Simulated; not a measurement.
# Ag3Bi3S6, r2SCAN: a self-consistent calculation at fixed positions

Program: an electronic-structure code (development build), plane waves with its own PAW datasets. The cell is a known structure type with other elements put in, at an estimated volume. It was generated, and needn't be a real material.

## Input

Lengths are in Å, energies in eV and positions fractional. Keys for the starting density, mixing and convergence are left out.

```yaml
crystal:
  lattice:
    - [4.0356, 0.0, 0.0]
    - [-2.0178, 3.494935, 0.0]
    - [0.0, 0.0, 18.990489]
  atoms:
    - { symbol: Ag, position: [0.0, 0.0, 0.0] }
    - { symbol: Bi, position: [0.0, 0.0, 0.5] }
    - { symbol: Ag, position: [0.33333, 0.66667, 0.672] }
    - { symbol: Ag, position: [0.66667, 0.33333, 0.328] }
    - { symbol: Bi, position: [0.33333, 0.66667, 0.163] }
    - { symbol: Bi, position: [0.66667, 0.33333, 0.837] }
    - { symbol: S, position: [0.0, 0.0, 0.253] }
    - { symbol: S, position: [0.0, 0.0, 0.747] }
    - { symbol: S, position: [0.33333, 0.66667, 0.926] }
    - { symbol: S, position: [0.66667, 0.33333, 0.074] }
    - { symbol: S, position: [0.33333, 0.66667, 0.406] }
    - { symbol: S, position: [0.66667, 0.33333, 0.594] }
kpoints:
  mp_grid: { grid: [5, 5, 1], shift: [0.0, 0.0, 0.5] }
magnetization:
  spin_polarized: false
scf:
  occupations: { method: fermi_dirac }
  lower_state_search: "off"
hamiltonian:
  pseudopotentials: { kind: paw }
  xc: r2scan
basis:
  ecutwfc: 500
```

## Result

- Free energy: -65483.2495 eV per cell, -5456.9375 eV per atom (its zero depends on the PAW datasets)
- Energy extrapolated to zero smearing: -65483.2467 eV per cell
- Valence electrons: 138
- k-points at the start of the run: 5
- Spin: not polarised

Electrons near each atom are the smooth valence density's integral over a sphere (radii in Å: Ag 1.40, Bi 1.40, S 1.32). The spheres may overlap, only waves up to 11 Å⁻¹ are summed, and the values aren't ionic charges.

| Atom | Electrons |
|---|---|
| Ag 1 | 17.97 |
| Bi 2 | 12.55 |
| Ag 3 | 17.93 |
| Ag 4 | 17.93 |
| Bi 5 | 12.58 |
| Bi 6 | 12.58 |
| S 7 | 5.28 |
| S 8 | 5.28 |
| S 9 | 5.29 |
| S 10 | 5.29 |
| S 11 | 5.24 |
| S 12 | 5.24 |

Long-wave Fourier components of the smooth valence density, as its integral over the cell times exp(-iG·r), in electrons:

| h k l | d, Å | Re | Im |
|---|---|---|---|
| 0 0 1 | 18.991 | 2.20 | 0.00 |
| 0 0 2 | 9.495 | -1.19 | 0.00 |
| 0 0 3 | 6.330 | 18.1 | 0.00 |
| 0 0 4 | 4.748 | 2.09 | 0.00 |
| 0 0 5 | 3.798 | -4.46 | 0.00 |
| 1 0 1 | 3.437 | 13.8 | 0.00 |
| 1 0 -1 | 3.437 | -0.88 | 0.00 |
| 1 -1 1 | 3.437 | -0.88 | 0.00 |
| 1 -1 -1 | 3.437 | 13.8 | 0.00 |
| 0 1 1 | 3.437 | -0.88 | 0.00 |
| 0 1 -1 | 3.437 | 13.8 | 0.00 |
| 0 1 2 | 3.280 | 47.7 | 0.00 |
| 0 1 -2 | 3.280 | 0.95 | 0.00 |
| 1 0 2 | 3.280 | 0.95 | 0.00 |

This state isn't known to be the ground state.
